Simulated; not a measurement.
# Ru3Tl3Y3, a composed functional: a self-consistent calculation at fixed positions

Program: an electronic-structure code (development build), plane waves with its own PAW datasets. The cell is a known structure type with other elements put in, at an estimated volume. It was generated, and needn't be a real material.

## Input

Lengths are in Å, energies in eV and positions fractional. Keys for the starting density, mixing and convergence are left out.

```yaml
crystal:
  lattice:
    - [3.898982, 6.75323, 0.0]
    - [-3.898982, 6.75323, 0.0]
    - [0.0, 0.0, 3.775189]
  atoms:
    - { symbol: Ru, position: [0.0, 0.0, 0.5] }
    - { symbol: Tl, position: [0.245, 0.755, 0.0] }
    - { symbol: Tl, position: [0.755, 0.0, 0.0] }
    - { symbol: Tl, position: [0.0, 0.245, 0.0] }
    - { symbol: Ru, position: [0.3333, 0.3334, 0.0] }
    - { symbol: Ru, position: [0.6667, 0.6666, 0.0] }
    - { symbol: "Y", position: [0.585, 0.415, 0.5] }
    - { symbol: "Y", position: [0.415, 0.0, 0.5] }
    - { symbol: "Y", position: [0.0, 0.585, 0.5] }
kpoints:
  mp_grid: { grid: [3, 3, 5], shift: [0.0, 0.0, 0.0] }
magnetization:
  spin_polarized: false
scf:
  occupations: { method: fermi_dirac }
  lower_state_search: "off"
hamiltonian:
  pseudopotentials: { kind: paw }
  xc: { exchange: { slater: 0.14, b88: 0.86 }, correlation: lyp }
basis:
  ecutwfc: 420
```

## Result

- Free energy: -63349.3653 eV per cell, -7038.8184 eV per atom (its zero depends on the PAW datasets)
- Energy extrapolated to zero smearing: -63349.2502 eV per cell
- Valence electrons: 120
- k-points at the start of the run: 12
- Spin: not polarised

Electrons near each atom are the smooth valence density's integral over a sphere (radii in Å: Ru 1.40, Tl 1.40, Y 1.40). The spheres may overlap, only waves up to 11 Å⁻¹ are summed, and the values aren't ionic charges.

| Atom | Electrons |
|---|---|
| Ru 1 | 15.32 |
| Tl 2 | 11.52 |
| Tl 3 | 11.52 |
| Tl 4 | 11.52 |
| Ru 5 | 15.08 |
| Ru 6 | 15.08 |
| Y 7 | 8.91 |
| Y 8 | 8.91 |
| Y 9 | 8.91 |

Long-wave Fourier components of the smooth valence density, as its integral over the cell times exp(-iG·r), in electrons:

| h k l | d, Å | Re | Im |
|---|---|---|---|
| 0 1 0 | 6.753 | 5.30 | 0.00 |
| 1 0 0 | 6.753 | 5.31 | 0.00 |
| 1 1 0 | 6.753 | 5.31 | 0.00 |
| 1 -1 0 | 3.899 | 19.0 | 4.11 |
| 1 2 0 | 3.899 | 19.0 | 4.11 |
| 2 1 0 | 3.899 | 19.0 | -4.11 |
| 0 0 1 | 3.775 | 17.3 | 0.00 |
| 0 2 0 | 3.377 | 3.94 | 0.00 |
| 2 0 0 | 3.377 | 3.91 | 0.00 |
| 2 2 0 | 3.377 | 3.91 | 0.00 |
| 0 1 1 | 3.295 | -8.85 | 0.00 |
| 0 1 -1 | 3.295 | -8.85 | 0.00 |
| 1 0 1 | 3.295 | -8.84 | 0.00 |
| 1 0 -1 | 3.295 | -8.84 | 0.00 |

This state isn't known to be the ground state.
